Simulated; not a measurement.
# Ga4Au8, PBE: a self-consistent calculation at fixed positions

Program: an electronic-structure code (development build), plane waves with its own PAW datasets. The cell is strained, with displaced atoms. It was generated, and needn't be a real material.

## Input

Lengths are in Å, energies in eV and positions fractional. Keys for the starting density, mixing and convergence are left out.

```yaml
crystal:
  lattice:
    - [3.201707, 0.008926, 0.032911]
    - [1.575709, -9.031698, -0.184505]
    - [-0.072004, -0.156081, -6.893701]
  atoms:
    - { symbol: Ga, position: [0.304332, 0.427999, 0.235316] }
    - { symbol: Ga, position: [0.710784, 0.580596, 0.717567] }
    - { symbol: Au, position: [0.301452, 0.350664, 0.593647] }
    - { symbol: Au, position: [0.665289, 0.639229, 0.08401] }
    - { symbol: Au, position: [0.485838, 0.074753, 0.000275] }
    - { symbol: Au, position: [0.521673, 0.923624, 0.510289] }
    - { symbol: Ga, position: [0.043014, 0.878618, 0.187497] }
    - { symbol: Ga, position: [0.895242, 0.122908, 0.703885] }
    - { symbol: Au, position: [0.185739, 0.662542, 0.44924] }
    - { symbol: Au, position: [0.80863, 0.349164, 0.954382] }
    - { symbol: Au, position: [0.092592, 0.817524, 0.817324] }
    - { symbol: Au, position: [0.882955, 0.177316, 0.301024] }
kpoints:
  mp_grid: { grid: [6, 2, 3], shift: [0.0, 0.5, 0.0] }
magnetization:
  spin_polarized: false
scf:
  occupations: { method: fermi_dirac }
  lower_state_search: "off"
hamiltonian:
  pseudopotentials: { kind: paw }
  xc: pbe
basis:
  ecutwfc: 420
```

## Result

- Free energy: -120327.8959 eV per cell, -10027.3247 eV per atom (its zero depends on the PAW datasets)
- Energy extrapolated to zero smearing: -120327.8600 eV per cell
- Valence electrons: 204
- k-points at the start of the run: 18
- Spin: not polarised

Electrons near each atom are the smooth valence density's integral over a sphere (radii in Å: Ga 1.40, Au 1.40). The spheres may overlap, only waves up to 11 Å⁻¹ are summed, and the values aren't ionic charges.

| Atom | Electrons |
|---|---|
| Ga 1 | 12.25 |
| Ga 2 | 12.27 |
| Au 3 | 17.96 |
| Au 4 | 17.97 |
| Au 5 | 17.98 |
| Au 6 | 17.86 |
| Ga 7 | 12.17 |
| Ga 8 | 12.19 |
| Au 9 | 18.04 |
| Au 10 | 18.01 |
| Au 11 | 17.93 |
| Au 12 | 17.87 |

Long-wave Fourier components of the smooth valence density, as its integral over the cell times exp(-iG·r), in electrons:

| h k l | d, Å | Re | Im |
|---|---|---|---|
| 0 1 0 | 9.029 | 1.12 | 0.94 |
| 0 0 1 | 6.887 | 2.23 | 1.01 |
| 0 1 1 | 5.598 | -1.30 | -3.86 |
| 0 1 -1 | 5.362 | 2.12 | -5.29 |
| 0 2 0 | 4.515 | -7.42 | -0.71 |
| 0 2 1 | 3.856 | -5.42 | -5.39 |
| 0 2 -1 | 3.701 | 8.66 | -2.62 |
| 0 0 2 | 3.444 | 6.35 | -10.5 |
| 0 1 2 | 3.267 | 0.71 | 11.1 |
| 0 1 -2 | 3.171 | 2.37 | -4.65 |
| 1 0 0 | 3.155 | 4.96 | 4.65 |
| 1 1 0 | 3.149 | 15.4 | 4.26 |
| 0 3 0 | 3.010 | 10.4 | -1.16 |
| 1 0 -1 | 2.899 | 7.05 | 24.7 |

This state isn't known to be the ground state.
